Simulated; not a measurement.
# PbLi2Cl6, PBE: a self-consistent calculation at fixed positions

Program: an electronic-structure code (development build), plane waves with its own PAW datasets. The cell is a known structure type with other elements put in, then strained and with its atoms displaced. It was generated, and needn't be a real material.

## Input

Lengths are in Å, energies in eV and positions fractional. Keys for the starting density, mixing and convergence are left out.

```yaml
crystal:
  lattice:
    - [0.056169, 4.564227, 4.64154]
    - [4.779777, 0.134466, 4.563243]
    - [4.882356, 4.588509, 0.031887]
  atoms:
    - { symbol: Pb, position: [0.995697, 0.98972, 0.024893] }
    - { symbol: Li, position: [0.241004, 0.248229, 0.253163] }
    - { symbol: Li, position: [0.74881, 0.757281, 0.749372] }
    - { symbol: Cl, position: [0.748964, 0.228887, 0.253263] }
    - { symbol: Cl, position: [0.235906, 0.739265, 0.250296] }
    - { symbol: Cl, position: [0.257153, 0.746337, 0.743744] }
    - { symbol: Cl, position: [0.75983, 0.239627, 0.750508] }
    - { symbol: Cl, position: [0.245388, 0.247752, 0.76722] }
    - { symbol: Cl, position: [0.757745, 0.74568, 0.244697] }
kpoints:
  mp_grid: { grid: [4, 4, 4], shift: [0.0, 0.5, 0.5] }
magnetization:
  spin_polarized: false
scf:
  occupations: { method: fermi_dirac }
  lower_state_search: "off"
hamiltonian:
  pseudopotentials: { kind: paw }
  xc: pbe
basis:
  ecutwfc: 420
```

## Result

- Free energy: -18797.2023 eV per cell, -2088.5780 eV per atom (its zero depends on the PAW datasets)
- Energy extrapolated to zero smearing: -18797.2023 eV per cell
- Valence electrons: 62
- k-points at the start of the run: 32
- Spin: not polarised

Electrons near each atom are the smooth valence density's integral over a sphere (radii in Å: Pb 1.40, Li 1.40, Cl 1.28). The spheres may overlap, only waves up to 11 Å⁻¹ are summed, and the values aren't ionic charges.

| Atom | Electrons |
|---|---|
| Pb 1 | 12.90 |
| Li 2 | 2.12 |
| Li 3 | 2.11 |
| Cl 4 | 6.38 |
| Cl 5 | 6.51 |
| Cl 6 | 6.26 |
| Cl 7 | 6.33 |
| Cl 8 | 6.33 |
| Cl 9 | 6.40 |

Long-wave Fourier components of the smooth valence density, as its integral over the cell times exp(-iG·r), in electrons:

| h k l | d, Å | Re | Im |
|---|---|---|---|
| 1 1 1 | 5.431 | 11.9 | -0.49 |
| 0 0 1 | 5.375 | 11.3 | -1.61 |
| 1 0 0 | 5.344 | 12.1 | 0.27 |
| 0 1 0 | 5.222 | 11.5 | 0.75 |
| 0 1 1 | 4.801 | 16.9 | -1.28 |
| 1 1 0 | 4.585 | 16.4 | 2.21 |
| 1 0 1 | 4.506 | 16.4 | -2.13 |
| 1 1 2 | 3.343 | 3.39 | -3.57 |
| 1 0 -1 | 3.333 | 3.47 | 1.78 |
| 1 2 1 | 3.299 | 3.60 | -0.04 |
| 2 1 1 | 3.254 | 3.72 | -0.21 |
| 1 -1 0 | 3.231 | 3.68 | 0.83 |
| 0 1 -1 | 3.175 | 3.45 | 1.22 |
| 0 1 2 | 2.895 | 8.01 | -1.84 |

This state isn't known to be the ground state.
